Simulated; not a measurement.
# Fe2Ge2Pr, PBE: a self-consistent calculation at fixed positions

Program: an electronic-structure code (development build), plane waves with its own PAW datasets. The cell is strained, with displaced atoms. It was generated, and needn't be a real material.

## Input

Lengths are in Å, energies in eV and positions fractional. Keys for the starting density, mixing and convergence are left out.

```yaml
crystal:
  lattice:
    - [-0.004343, 4.118768, 0.137148]
    - [4.175372, -0.004343, 0.064215]
    - [2.002859, 1.88068, -4.969082]
  atoms:
    - { symbol: Fe, position: [0.757172, 0.259068, 0.490047] }
    - { symbol: Fe, position: [0.20992, 0.75044, 0.498612] }
    - { symbol: Ge, position: [0.383313, 0.342748, 0.297125] }
    - { symbol: Ge, position: [0.615404, 0.679521, 0.754588] }
    - { symbol: Pr, position: [0.0087, 0.022124, 0.018529] }
kpoints:
  mp_grid: { grid: [5, 5, 4], shift: [0.5, 0.5, 0.0] }
magnetization:
  spin_polarized: false
scf:
  occupations: { method: fermi_dirac }
  lower_state_search: "off"
hamiltonian:
  pseudopotentials: { kind: paw }
  xc: pbe
basis:
  ecutwfc: 420
```

## Result

- Free energy: -24486.5873 eV per cell, -4897.3175 eV per atom (its zero depends on the PAW datasets)
- Energy extrapolated to zero smearing: -24486.3563 eV per cell
- Valence electrons: 73
- k-points at the start of the run: 51
- Spin: not polarised

Electrons near each atom are the smooth valence density's integral over a sphere (radii in Å: Fe 1.40, Ge 1.40, Pr 1.40). The spheres may overlap, only waves up to 11 Å⁻¹ are summed, and the values aren't ionic charges.

| Atom | Electrons |
|---|---|
| Fe 1 | 16.03 |
| Fe 2 | 15.85 |
| Ge 3 | 13.52 |
| Ge 4 | 13.20 |
| Pr 5 | 10.42 |

Long-wave Fourier components of the smooth valence density, as the integral over the cell of the density times exp(-iG·r), in electrons:

| h k l | d, Å | Re | Im |
|---|---|---|---|
| 0 0 1 | 5.059 | -22.1 | -1.59 |
| 1 0 0 | 3.903 | -4.99 | -0.08 |
| 0 1 0 | 3.902 | -3.94 | -0.29 |
| 0 1 1 | 3.816 | -9.77 | 2.13 |
| 1 0 1 | 3.722 | -7.87 | 0.22 |
| 1 -1 0 | 2.934 | 1.08 | -1.22 |
| 1 1 1 | 2.924 | 1.34 | -8.45 |
| 1 0 -1 | 2.699 | 14.6 | 2.31 |
| 0 1 -1 | 2.665 | 22.4 | 1.38 |
| 1 1 0 | 2.613 | 21.2 | 0.95 |
| 0 1 2 | 2.583 | 16.1 | -6.34 |
| 1 -1 -1 | 2.568 | 27.9 | 3.66 |
| 0 0 2 | 2.530 | 8.39 | 5.91 |
| 1 0 2 | 2.525 | 20.6 | -5.76 |

This state isn't known to be the ground state. Spin polarisation was switched off, and a magnetic state may lie much lower.
